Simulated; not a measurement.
# CrYb3O, a composed functional: a self-consistent calculation at fixed positions

Program: an electronic-structure code (development build), plane waves with its own PAW datasets. The cell is a known structure type with other elements put in, at an estimated volume. It was generated, and needn't be a real material.

## Input

Lengths are in Å, energies in eV and positions fractional. Keys for the starting density, mixing and convergence are left out.

```yaml
crystal:
  lattice:
    - [4.54104644, 0.0, 0.0]
    - [0.0, 4.54104644, 0.0]
    - [0.0, 0.0, 4.54104644]
  atoms:
    - { symbol: Cr, position: [0.5, 0.5, 0.5] }
    - { symbol: Yb, position: [0.5, 0.0, 0.0] }
    - { symbol: Yb, position: [0.0, 0.5, 0.0] }
    - { symbol: Yb, position: [0.0, 0.0, 0.5] }
    - { symbol: O, position: [0.0, 0.0, 0.0] }
kpoints:
  mp_grid: { grid: [4, 4, 4], shift: [0.5, 0.5, 0.5] }
magnetization:
  spin_polarized: false
scf:
  occupations: { method: fermi_dirac }
  lower_state_search: "off"
hamiltonian:
  pseudopotentials: { kind: paw }
  xc: { exchange: slater, correlation: pbe }
basis:
  ecutwfc: 420
```

## Result

- Free energy: -44283.5605 eV per cell, -8856.7121 eV per atom (its zero depends on the PAW datasets)
- Energy extrapolated to zero smearing: -44283.3150 eV per cell
- Valence electrons: 92
- k-points at the start of the run: 4
- Spin: not polarised

Electrons near each atom are the smooth valence density's integral over a sphere (radii in Å: Cr 1.40, Yb 1.40, O 0.95). The spheres may overlap, only waves up to 11 Å⁻¹ are summed, and the values aren't ionic charges.

| Atom | Electrons |
|---|---|
| Cr 1 | 13.00 |
| Yb 2 | 22.28 |
| Yb 3 | 22.28 |
| Yb 4 | 22.28 |
| O 5 | 5.72 |

Long-wave Fourier components of the smooth valence density, as its integral over the cell times exp(-iG·r), in electrons:

| h k l | d, Å | Re | Im |
|---|---|---|---|
| 0 0 1 | 4.541 | 13.5 | 0.00 |
| 0 1 0 | 4.541 | 13.5 | 0.00 |
| 1 0 0 | 4.541 | 13.5 | 0.00 |
| 0 1 1 | 3.211 | -2.75 | 0.00 |
| 0 1 -1 | 3.211 | -2.75 | 0.00 |
| 1 0 1 | 3.211 | -2.75 | 0.00 |
| 1 0 -1 | 3.211 | -2.75 | 0.00 |
| 1 1 0 | 3.211 | -2.75 | 0.00 |
| 1 -1 0 | 3.211 | -2.75 | 0.00 |
| 1 1 1 | 2.622 | -49.4 | 0.00 |
| 1 1 -1 | 2.622 | -49.4 | 0.00 |
| 1 -1 1 | 2.622 | -49.4 | 0.00 |
| 1 -1 -1 | 2.622 | -49.4 | 0.00 |
| 0 0 2 | 2.271 | 51.2 | 0.00 |

This state isn't known to be the ground state.
